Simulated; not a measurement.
# Ti4Ca2O8, PBE +U: a self-consistent calculation at fixed positions

Program: an electronic-structure code (development build), plane waves with its own PAW datasets. The cell matches entry 1008153 of the Crystallography Open Database, at 1.028 times its volume per atom.

## Input

Lengths are in Å, energies in eV and positions fractional. Keys for the starting density, mixing and convergence are left out.

```yaml
crystal:
  lattice:
    - [-4.90823743, 0.0, 1.58242342]
    - [0.0, -10.06776532, 0.0]
    - [4.90823743, 0.0, 1.58242342]
  atoms:
    - { symbol: Ti, position: [0.874, 0.935, 0.126] }
    - { symbol: Ti, position: [0.126, 0.065, 0.874] }
    - { symbol: Ti, position: [0.874, 0.565, 0.126] }
    - { symbol: Ti, position: [0.126, 0.435, 0.874] }
    - { symbol: Ca, position: [0.616, 0.75, 0.384] }
    - { symbol: Ca, position: [0.384, 0.25, 0.616] }
    - { symbol: O, position: [0.5, 0.0, 0.5] }
    - { symbol: O, position: [0.5, 0.5, 0.5] }
    - { symbol: O, position: [0.94, 0.75, 0.06] }
    - { symbol: O, position: [0.06, 0.25, 0.94] }
    - { symbol: O, position: [0.764, 0.1, 0.236] }
    - { symbol: O, position: [0.236, 0.9, 0.764] }
    - { symbol: O, position: [0.764, 0.4, 0.236] }
    - { symbol: O, position: [0.236, 0.6, 0.764] }
kpoints:
  mp_grid: { grid: [6, 2, 6], shift: [0.0, 0.5, 0.0] }
magnetization:
  spin_polarized: true
scf:
  occupations: { method: fermi_dirac, width: 0.0176 }
hamiltonian:
  pseudopotentials: { kind: paw }
  xc: pbe
  hubbard:
    projectors: all-electron-ortho-atomic
    sites: [{ species: Ti, l: d, u: 2.88, j: 0.45 }]
total_charge: 2
basis:
  ecutwfc: 420
```

## Result

- Free energy: -18210.1552 eV per cell, -1300.7254 eV per atom (its zero depends on the PAW datasets)
- Energy extrapolated to zero smearing: -18210.1552 eV per cell
- Valence electrons: 114
- k-points at the start of the run: 36 (the crystal's symmetry wasn't imposed)
- Spin: collinear
- Total spin moment of the cell: about 2.0 μB

Electrons near each atom are the smooth valence density's integral over a sphere (radii in Å: Ti 1.40, Ca 1.40, O 0.95). The spheres may overlap, only waves up to 11 Å⁻¹ are summed, and the values aren't ionic charges. The spin moments are the program's own, from other spheres that don't overlap.

| Atom | Electrons | Spin moment, μB |
|---|---|---|
| Ti 1 | 11.26 | 0.34 |
| Ti 2 | 11.26 | 0.34 |
| Ti 3 | 11.26 | 0.34 |
| Ti 4 | 11.26 | 0.34 |
| Ca 5 | 8.52 | 0.00 |
| Ca 6 | 8.52 | 0.00 |
| O 7 | 5.70 | 0.00 |
| O 8 | 5.70 | 0.00 |
| O 9 | 5.70 | -0.02 |
| O 10 | 5.70 | -0.02 |
| O 11 | 5.71 | -0.01 |
| O 12 | 5.71 | -0.01 |
| O 13 | 5.71 | -0.01 |
| O 14 | 5.71 | -0.01 |

Long-wave Fourier components of the smooth valence density, as its integral over the cell times exp(-iG·r), in electrons:

| h k l | d, Å | Re | Im |
|---|---|---|---|
| 0 2 0 | 5.034 | 17.3 | 0.00 |
| 1 0 -1 | 4.908 | -1.47 | 0.00 |
| 1 1 -1 | 4.412 | -5.00 | 0.00 |
| 1 -1 -1 | 4.412 | 5.00 | 0.00 |
| 1 2 -1 | 3.514 | -5.13 | 0.00 |
| 1 -2 -1 | 3.514 | -5.13 | 0.00 |
| 0 0 1 | 3.012 | 12.6 | 0.00 |
| 1 0 0 | 3.012 | 12.6 | 0.00 |
| 0 1 1 | 2.886 | 7.94 | 0.00 |
| 0 1 -1 | 2.886 | -7.94 | 0.00 |
| 1 1 0 | 2.886 | -7.94 | 0.00 |
| 1 -1 0 | 2.886 | 7.94 | 0.00 |
| 1 3 -1 | 2.770 | -26.9 | 0.00 |
| 1 -3 -1 | 2.770 | 26.9 | 0.00 |

This state isn't known to be the ground state.
